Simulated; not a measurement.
# Ni5B4La2, PBE: a self-consistent calculation at fixed positions

Program: an electronic-structure code (development build), plane waves with its own PAW datasets. The cell is a crystal's, with a point defect. It was generated, and needn't be a real material.

## Input

Lengths are in Å, energies in eV and positions fractional. Keys for the starting density, mixing and convergence are left out.

```yaml
crystal:
  lattice:
    - [0.198083, 5.242387, 0.008831]
    - [4.776785, -2.441219, 0.060938]
    - [1.191319, 2.655069, -5.707441]
  atoms:
    - { symbol: Ni, position: [0.462693, 0.353749, 0.892811] }
    - { symbol: Ni, position: [0.994925, 0.703237, 0.158359] }
    - { symbol: Ni, position: [0.56936, 0.713898, 0.119742] }
    - { symbol: B, position: [0.949042, 0.31941, 0.883973] }
    - { symbol: La, position: [0.069307, 0.797331, 0.68238] }
    - { symbol: La, position: [0.989063, 0.216214, 0.312866] }
    - { symbol: B, position: [0.382469, 0.611381, 0.844065] }
    - { symbol: B, position: [0.654824, 0.414825, 0.134302] }
    - { symbol: Ni, position: [0.473115, 0.08595, 0.109593] }
    - { symbol: B, position: [0.514242, 0.92597, 0.830753] }
    - { symbol: Ni, position: [0.53239, 0.517701, 0.450031] }
kpoints:
  mp_grid: { grid: [4, 4, 3], shift: [0.0, 0.5, 0.5] }
magnetization:
  spin_polarized: false
scf:
  occupations: { method: fermi_dirac }
  lower_state_search: "off"
hamiltonian:
  pseudopotentials: { kind: paw }
  xc: pbe
basis:
  ecutwfc: 420
```

## Result

- Free energy: -42319.7963 eV per cell, -3847.2542 eV per atom (its zero depends on the PAW datasets)
- Energy extrapolated to zero smearing: -42319.7015 eV per cell
- Valence electrons: 124
- k-points at the start of the run: 24
- Spin: not polarised

Electrons near each atom are the smooth valence density's integral over a sphere (radii in Å: Ni 1.38, B 1.15, La 1.40). The spheres may overlap, only waves up to 11 Å⁻¹ are summed, and the values aren't ionic charges.

| Atom | Electrons |
|---|---|
| Ni 1 | 18.66 |
| Ni 2 | 18.26 |
| Ni 3 | 18.32 |
| B 4 | 2.61 |
| La 5 | 8.31 |
| La 6 | 8.39 |
| B 7 | 3.68 |
| B 8 | 4.03 |
| Ni 9 | 19.02 |
| B 10 | 3.14 |
| Ni 11 | 17.89 |

Long-wave Fourier components of the smooth valence density, as its integral over the cell times exp(-iG·r), in electrons:

| h k l | d, Å | Re | Im |
|---|---|---|---|
| 0 0 1 | 5.726 | 30.7 | -26.7 |
| 0 1 0 | 4.791 | -19.1 | 10.9 |
| 1 0 1 | 4.518 | -5.96 | -0.81 |
| 1 -1 0 | 4.273 | 18.6 | -21.6 |
| 1 0 0 | 4.255 | -34.8 | 2.84 |
| 1 -1 1 | 4.041 | -9.83 | -8.55 |
| 0 1 1 | 4.037 | 22.8 | -1.22 |
| 0 1 -1 | 3.395 | -4.86 | 2.72 |
| 1 0 2 | 3.104 | -21.6 | -5.28 |
| 1 -1 -1 | 3.025 | -8.84 | -14.2 |
| 0 0 2 | 2.863 | 5.23 | -15.5 |
| 1 0 -1 | 2.858 | -21.3 | -1.71 |
| 1 1 1 | 2.841 | -31.1 | 26.3 |
| 1 -1 2 | 2.787 | 3.57 | 22.1 |

This state isn't known to be the ground state.
